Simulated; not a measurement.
# In4K4Li2, r2SCAN: a self-consistent calculation at fixed positions

Program: an electronic-structure code (development build), plane waves with its own PAW datasets. The cell is a known structure type with other elements put in, at an estimated volume. It was generated, and needn't be a real material.

## Input

Lengths are in Å, energies in eV and positions fractional. Keys for the starting density, mixing and convergence are left out.

```yaml
crystal:
  lattice:
    - [0.0, 0.0, 6.589523]
    - [7.169569, 0.0, 0.0]
    - [3.584785, 6.761619, -3.294761]
  atoms:
    - { symbol: In, position: [0.8911, 0.31, 0.7822] }
    - { symbol: In, position: [0.1089, 0.69, 0.2178] }
    - { symbol: In, position: [0.6089, 0.0922, 0.2178] }
    - { symbol: In, position: [0.3911, 0.9078, 0.7822] }
    - { symbol: K, position: [0.1445, 0.1835, 0.289] }
    - { symbol: K, position: [0.8555, 0.8165, 0.711] }
    - { symbol: K, position: [0.3555, 0.4725, 0.711] }
    - { symbol: K, position: [0.6445, 0.5275, 0.289] }
    - { symbol: Li, position: [0.25, 0.0, 0.0] }
    - { symbol: Li, position: [0.75, 0.0, 0.0] }
kpoints:
  mp_grid: { grid: [3, 3, 3], shift: [0.0, 0.0, 0.5] }
magnetization:
  spin_polarized: false
scf:
  occupations: { method: gaussian, width: 0.2886 }
  lower_state_search: "off"
hamiltonian:
  pseudopotentials: { kind: paw }
  xc: r2scan
basis:
  ecutwfc: 500
```

## Result

- Free energy: -29026.1283 eV per cell, -2902.6128 eV per atom (its zero depends on the PAW datasets)
- Energy extrapolated to zero smearing: -29025.9708 eV per cell
- Valence electrons: 94
- k-points at the start of the run: 8
- Spin: not polarised

Electrons near each atom are the smooth valence density's integral over a sphere (radii in Å: In 1.40, K 1.40, Li 1.40). The spheres may overlap, only waves up to 11 Å⁻¹ are summed, and the values aren't ionic charges.

| Atom | Electrons |
|---|---|
| In 1 | 11.43 |
| In 2 | 11.43 |
| In 3 | 11.43 |
| In 4 | 11.43 |
| K 5 | 7.87 |
| K 6 | 7.87 |
| K 7 | 7.87 |
| K 8 | 7.87 |
| Li 9 | 2.88 |
| Li 10 | 2.88 |

Long-wave Fourier components of the smooth valence density, as its integral over the cell times exp(-iG·r), in electrons:

| h k l | d, Å | Re | Im |
|---|---|---|---|
| 0 0 1 | 6.762 | 7.04 | 0.00 |
| 0 1 0 | 6.334 | 7.05 | 0.00 |
| 0 1 1 | 6.334 | 7.05 | 0.00 |
| 1 -1 -2 | 3.942 | 13.4 | 0.00 |
| 1 1 1 | 3.942 | 13.4 | 0.00 |
| 1 1 -1 | 3.942 | -13.4 | 0.00 |
| 1 -1 0 | 3.942 | -13.4 | 0.00 |
| 0 1 -1 | 3.816 | 9.51 | 0.00 |
| 0 1 2 | 3.816 | 9.51 | 0.00 |
| 0 2 1 | 3.585 | -37.2 | 0.00 |
| 0 0 2 | 3.381 | -46.2 | 0.00 |
| 2 0 -1 | 3.295 | 50.4 | 0.00 |
| 0 2 0 | 3.167 | 1.55 | 0.00 |
| 0 2 2 | 3.167 | 1.55 | 0.00 |

This state isn't known to be the ground state.
